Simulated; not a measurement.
# W2Hg2H8, a composed functional: a self-consistent calculation at fixed positions

Program: an electronic-structure code (development build), plane waves with its own PAW datasets. The cell is a known structure type with other elements put in, at an estimated volume. It was generated, and needn't be a real material.

## Input

Lengths are in Å, energies in eV and positions fractional. Keys for the starting density, mixing and convergence are left out.

```yaml
crystal:
  lattice:
    - [0.0, 5.95445519, 0.0]
    - [5.63890008, -2.9772281, 0.0]
    - [2.00918337, 0.0, -4.68732723]
  atoms:
    - { symbol: W, position: [0.1868, 0.0, 0.75] }
    - { symbol: W, position: [0.8132, 0.0, 0.25] }
    - { symbol: Hg, position: [0.5, 0.5, 0.0] }
    - { symbol: Hg, position: [0.0, 0.5, 0.5] }
    - { symbol: H, position: [0.1884, 0.1932, 0.9709] }
    - { symbol: H, position: [0.9952, 0.8068, 0.5291] }
    - { symbol: H, position: [0.8116, 0.8068, 0.0291] }
    - { symbol: H, position: [0.0048, 0.1932, 0.4709] }
    - { symbol: H, position: [0.4811, 0.2302, 0.5277] }
    - { symbol: H, position: [0.2509, 0.7698, 0.9723] }
    - { symbol: H, position: [0.5189, 0.7698, 0.4723] }
    - { symbol: H, position: [0.7491, 0.2302, 0.0277] }
kpoints:
  mp_grid: { grid: [4, 4, 4], shift: [0.0, 0.0, 0.5] }
magnetization:
  spin_polarized: false
scf:
  occupations: { method: fermi_dirac, width: 0.0514 }
  lower_state_search: "off"
hamiltonian:
  pseudopotentials: { kind: paw }
  xc:
    exchange: { pbe: { weight: 1.0, kappa: 1.087, mu: 0.141 } }
    correlation: { pbe: { weight: 1.0, beta: 0.0413 } }
basis:
  ecutwfc: 420
```

## Result

- Free energy: -48109.2432 eV per cell, -4009.1036 eV per atom (its zero depends on the PAW datasets)
- Energy extrapolated to zero smearing: -48109.2103 eV per cell
- Valence electrons: 76
- k-points at the start of the run: 20
- Spin: not polarised

Electrons near each atom are the smooth valence density's integral over a sphere (radii in Å: W 1.40, Hg 1.40, H 0.66). The spheres may overlap, only waves up to 11 Å⁻¹ are summed, and the values aren't ionic charges.

| Atom | Electrons |
|---|---|
| W 1 | 12.24 |
| W 2 | 12.24 |
| Hg 3 | 18.46 |
| Hg 4 | 18.46 |
| H 5 | 0.64 |
| H 6 | 0.64 |
| H 7 | 0.64 |
| H 8 | 0.64 |
| H 9 | 0.68 |
| H 10 | 0.68 |
| H 11 | 0.68 |
| H 12 | 0.68 |

Long-wave Fourier components of the smooth valence density, as its integral over the cell times exp(-iG·r), in electrons:

| h k l | d, Å | Re | Im |
|---|---|---|---|
| 0 1 0 | 5.183 | -10.0 | 0.00 |
| 1 0 0 | 5.163 | 9.03 | 0.00 |
| 1 -1 0 | 5.163 | 9.03 | 0.00 |
| 1 0 1 | 3.869 | -11.5 | 0.00 |
| 1 -1 -1 | 3.869 | 11.5 | 0.00 |
| 1 -1 1 | 3.174 | 40.1 | 0.00 |
| 1 0 -1 | 3.174 | -40.1 | 0.00 |
| 1 1 1 | 3.031 | 38.8 | 0.00 |
| 1 -2 -1 | 3.031 | -38.8 | 0.00 |
| 1 1 0 | 2.989 | 6.16 | 0.00 |
| 1 -2 0 | 2.989 | 6.16 | 0.00 |
| 2 -1 0 | 2.977 | -34.3 | 0.00 |
| 0 2 0 | 2.591 | 29.8 | 0.00 |
| 2 0 0 | 2.582 | 13.7 | 0.00 |

This state isn't known to be the ground state.
